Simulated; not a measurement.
# S2LaRb, PBE: a self-consistent calculation at fixed positions

Program: an electronic-structure code (development build), plane waves with its own PAW datasets. The cell is a known structure type with other elements put in, at an estimated volume. It was generated, and needn't be a real material.

## Input

Lengths are in Å, energies in eV and positions fractional. Keys for the starting density, mixing and convergence are left out.

```yaml
crystal:
  lattice:
    - [4.307454, 0.0, 0.0]
    - [-2.153727, 3.730366, 0.0]
    - [0.0, -2.486907, 7.682447]
  atoms:
    - { symbol: S, position: [0.2351, 0.4702, 0.7053] }
    - { symbol: S, position: [0.7649, 0.5298, 0.2947] }
    - { symbol: La, position: [0.5, 0.0, 0.5] }
    - { symbol: Rb, position: [0.0, 0.0, 0.0] }
kpoints:
  mp_grid: { grid: [5, 5, 3], shift: [0.0, 0.0, 0.0] }
magnetization:
  spin_polarized: false
scf:
  occupations: { method: fermi_dirac }
  lower_state_search: "off"
hamiltonian:
  pseudopotentials: { kind: paw }
  xc: pbe
basis:
  ecutwfc: 420
```

## Result

- Free energy: -11329.1751 eV per cell, -2832.2938 eV per atom (its zero depends on the PAW datasets)
- Energy extrapolated to zero smearing: -11329.1751 eV per cell
- Valence electrons: 32
- k-points at the start of the run: 24
- Spin: not polarised

Electrons near each atom are the smooth valence density's integral over a sphere (radii in Å: S 1.32, La 1.40, Rb 1.40). The spheres may overlap, only waves up to 11 Å⁻¹ are summed, and the values aren't ionic charges.

| Atom | Electrons |
|---|---|
| S 1 | 5.34 |
| S 2 | 5.34 |
| La 3 | 8.13 |
| Rb 4 | 7.47 |

Long-wave Fourier components of the smooth valence density, as its integral over the cell times exp(-iG·r), in electrons:

| h k l | d, Å | Re | Im |
|---|---|---|---|
| 0 0 1 | 7.682 | -4.38 | 0.00 |
| 0 0 2 | 3.841 | 4.61 | 0.00 |
| 0 1 -1 | 3.682 | 0.60 | 0.00 |
| 1 0 0 | 3.682 | 0.60 | 0.00 |
| 1 -1 0 | 3.682 | 0.60 | 0.00 |
| 0 1 0 | 3.549 | 3.34 | 0.00 |
| 1 0 -1 | 3.549 | 3.34 | 0.00 |
| 1 -1 1 | 3.549 | 3.34 | 0.00 |
| 0 1 -2 | 3.131 | 14.1 | 0.00 |
| 1 0 1 | 3.131 | 14.1 | 0.00 |
| 1 -1 -1 | 3.131 | 14.1 | 0.00 |
| 0 1 1 | 2.900 | 2.50 | 0.00 |
| 1 0 -2 | 2.900 | 2.50 | 0.00 |
| 1 -1 2 | 2.900 | 2.50 | 0.00 |

This state isn't known to be the ground state.
